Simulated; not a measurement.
# Ho2O2Cl2, PBE: a self-consistent calculation at fixed positions

Program: an electronic-structure code (development build), plane waves with its own PAW datasets. The cell is strained, with displaced atoms. It was generated, and needn't be a real material.

## Input

Lengths are in Å, energies in eV and positions fractional. Keys for the starting density, mixing and convergence are left out.

```yaml
crystal:
  lattice:
    - [4.044961, -0.018805, 0.051223]
    - [-0.018805, 3.906749, 0.021791]
    - [0.086867, 0.036954, 6.452133]
  atoms:
    - { symbol: Ho, position: [0.005437, 0.503501, 0.151937] }
    - { symbol: Ho, position: [0.496161, 0.002102, 0.832459] }
    - { symbol: O, position: [0.003911, 0.999843, 0.00357] }
    - { symbol: O, position: [0.51153, 0.481778, 0.008242] }
    - { symbol: Cl, position: [0.003752, 0.490304, 0.630978] }
    - { symbol: Cl, position: [0.5146, 0.999353, 0.364017] }
kpoints:
  mp_grid: { grid: [5, 5, 3], shift: [0.5, 0.5, 0.0] }
magnetization:
  spin_polarized: false
scf:
  occupations: { method: fermi_dirac }
  lower_state_search: "off"
hamiltonian:
  pseudopotentials: { kind: paw }
  xc: pbe
basis:
  ecutwfc: 420
```

## Result

- Free energy: -25938.7260 eV per cell, -4323.1210 eV per atom (its zero depends on the PAW datasets)
- Energy extrapolated to zero smearing: -25938.0868 eV per cell
- Valence electrons: 68
- k-points at the start of the run: 38
- Spin: not polarised

Electrons near each atom are the smooth valence density's integral over a sphere (radii in Å: Ho 1.40, O 0.95, Cl 1.28). The spheres may overlap, only waves up to 11 Å⁻¹ are summed, and the values aren't ionic charges.

| Atom | Electrons |
|---|---|
| Ho 1 | 19.06 |
| Ho 2 | 18.94 |
| O 3 | 5.72 |
| O 4 | 5.71 |
| Cl 5 | 6.24 |
| Cl 6 | 6.24 |

Long-wave Fourier components of the smooth valence density, as its integral over the cell times exp(-iG·r), in electrons:

| h k l | d, Å | Re | Im |
|---|---|---|---|
| 0 0 1 | 6.450 | 23.2 | 0.41 |
| 1 0 0 | 4.044 | 0.01 | -0.35 |
| 0 1 0 | 3.906 | 0.06 | -0.71 |
| 1 0 1 | 3.467 | 1.42 | -18.8 |
| 1 0 -1 | 3.386 | 0.85 | 17.8 |
| 0 1 1 | 3.358 | -0.49 | 18.2 |
| 0 1 -1 | 3.325 | -1.67 | -18.7 |
| 0 0 2 | 3.225 | -3.24 | -1.89 |
| 1 -1 0 | 2.823 | -23.7 | -0.67 |
| 1 1 0 | 2.796 | -23.4 | 0.82 |
| 1 -1 1 | 2.596 | -0.76 | -2.24 |
| 1 1 1 | 2.590 | -0.24 | -0.60 |
| 1 -1 -1 | 2.577 | -1.78 | -0.45 |
| 1 0 2 | 2.554 | 1.89 | -26.4 |

This state isn't known to be the ground state.
